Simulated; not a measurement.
# Sb2Rb2Mn2, PBE: a self-consistent calculation at fixed positions

Program: an electronic-structure code (development build), plane waves with its own PAW datasets. The cell is strained, with displaced atoms. It was generated, and needn't be a real material.

## Input

Lengths are in Å, energies in eV and positions fractional. Keys for the starting density, mixing and convergence are left out.

```yaml
crystal:
  lattice:
    - [4.788086, 0.007655, 0.004495]
    - [0.007655, 4.77187, -0.009102]
    - [0.008039, -0.016279, 8.593138]
  atoms:
    - { symbol: Sb, position: [0.988117, 0.498585, 0.18359] }
    - { symbol: Sb, position: [0.501526, 0.998706, 0.820927] }
    - { symbol: Rb, position: [0.00384, 0.497589, 0.645792] }
    - { symbol: Rb, position: [0.508785, 0.009388, 0.354359] }
    - { symbol: Mn, position: [0.997625, 0.9989, 0.999494] }
    - { symbol: Mn, position: [0.493997, 0.495099, 0.002132] }
kpoints:
  mp_grid: { grid: [4, 4, 2], shift: [0.5, 0.0, 0.0] }
magnetization:
  spin_polarized: false
scf:
  occupations: { method: fermi_dirac }
  lower_state_search: "off"
hamiltonian:
  pseudopotentials: { kind: paw }
  xc: pbe
basis:
  ecutwfc: 420
```

## Result

- Free energy: -27298.8907 eV per cell, -4549.8151 eV per atom (its zero depends on the PAW datasets)
- Energy extrapolated to zero smearing: -27298.6788 eV per cell
- Valence electrons: 78
- k-points at the start of the run: 16
- Spin: not polarised

Electrons near each atom are the smooth valence density's integral over a sphere (radii in Å: Sb 1.40, Rb 1.40, Mn 1.40). The spheres may overlap, only waves up to 11 Å⁻¹ are summed, and the values aren't ionic charges.

| Atom | Electrons |
|---|---|
| Sb 1 | 13.10 |
| Sb 2 | 13.10 |
| Rb 3 | 7.47 |
| Rb 4 | 7.47 |
| Mn 5 | 14.02 |
| Mn 6 | 14.02 |

Long-wave Fourier components of the smooth valence density, as the integral over the cell of the density times exp(-iG·r), in electrons:

| h k l | d, Å | Re | Im |
|---|---|---|---|
| 0 0 1 | 8.593 | 30.6 | -0.31 |
| 1 0 0 | 4.788 | -0.02 | 0.91 |
| 0 1 0 | 4.772 | -0.01 | -0.78 |
| 0 0 2 | 4.296 | 6.63 | 0.17 |
| 1 0 1 | 4.186 | 0.73 | -11.0 |
| 1 0 -1 | 4.179 | -1.32 | 10.9 |
| 0 1 -1 | 4.178 | 0.68 | -11.4 |
| 0 1 1 | 4.165 | -0.08 | 11.3 |
| 1 1 0 | 3.385 | -6.94 | 0.79 |
| 1 -1 0 | 3.374 | -6.91 | -0.14 |
| 1 0 2 | 3.201 | -0.30 | -23.2 |
| 0 1 -2 | 3.199 | 0.36 | -23.3 |
| 1 0 -2 | 3.195 | -0.47 | 21.6 |
| 0 1 2 | 3.187 | 0.48 | 22.9 |

This state isn't known to be the ground state. Spin polarisation was switched off, and a magnetic state may lie much lower.
